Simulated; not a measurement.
# Cu2H2, r2SCAN: a self-consistent calculation at fixed positions

Program: an electronic-structure code (development build), plane waves with its own PAW datasets. The cell matches entry 9008866 of the Crystallography Open Database, at 1.018 times its volume per atom.

## Input

Lengths are in Å, energies in eV and positions fractional. Keys for the starting density, mixing and convergence are left out.

```yaml
crystal:
  lattice:
    - [1.455086, 2.520282, 0.0]
    - [-1.455086, 2.520282, 0.0]
    - [0.0, 0.0, 4.641388]
  atoms:
    - { symbol: Cu, position: [0.33333, 0.33334, 0.0] }
    - { symbol: Cu, position: [0.66666, 0.66667, 0.5] }
    - { symbol: H, position: [0.33333, 0.33334, 0.385] }
    - { symbol: H, position: [0.66666, 0.66667, 0.885] }
kpoints:
  mp_grid: { grid: [7, 7, 4], shift: [0.0, 0.0, 0.0] }
magnetization:
  spin_polarized: false
scf:
  occupations: { method: gaussian, width: 0.0389 }
  lower_state_search: "off"
hamiltonian:
  pseudopotentials: { kind: paw }
  xc: r2scan
basis:
  ecutwfc: 500
```

## Result

- Free energy: -13293.8265 eV per cell, -3323.4566 eV per atom (its zero depends on the PAW datasets)
- Energy extrapolated to zero smearing: -13293.8265 eV per cell
- Valence electrons: 40
- k-points at the start of the run: 24
- Spin: not polarised

Electrons near each atom are the smooth valence density's integral over a sphere (radii in Å: Cu 1.40, H 0.66). The spheres may overlap, only waves up to 11 Å⁻¹ are summed, and the values aren't ionic charges.

| Atom | Electrons |
|---|---|
| Cu 1 | 18.56 |
| Cu 2 | 18.56 |
| H 3 | 0.73 |
| H 4 | 0.73 |

Long-wave Fourier components of the smooth valence density, as its integral over the cell times exp(-iG·r), in electrons:

| h k l | d, Å | Re | Im |
|---|---|---|---|
| 0 1 0 | 2.520 | -13.9 | 0.00 |
| 1 0 0 | 2.520 | -13.9 | 0.00 |
| 1 1 0 | 2.520 | -13.9 | 0.00 |
| 0 0 2 | 2.321 | 25.5 | 1.08 |
| 0 1 1 | 2.215 | -0.59 | -20.6 |
| 0 1 -1 | 2.215 | 0.59 | -20.6 |
| 1 0 1 | 2.215 | -0.59 | -20.6 |
| 1 0 -1 | 2.215 | 0.59 | -20.6 |
| 1 1 1 | 2.215 | 0.59 | 20.6 |
| 1 1 -1 | 2.215 | -0.59 | 20.6 |
| 0 1 2 | 1.707 | -10.0 | -0.33 |
| 0 1 -2 | 1.707 | -10.0 | 0.33 |
| 1 0 2 | 1.707 | -10.0 | -0.33 |
| 1 0 -2 | 1.707 | -10.0 | 0.33 |

This state isn't known to be the ground state.
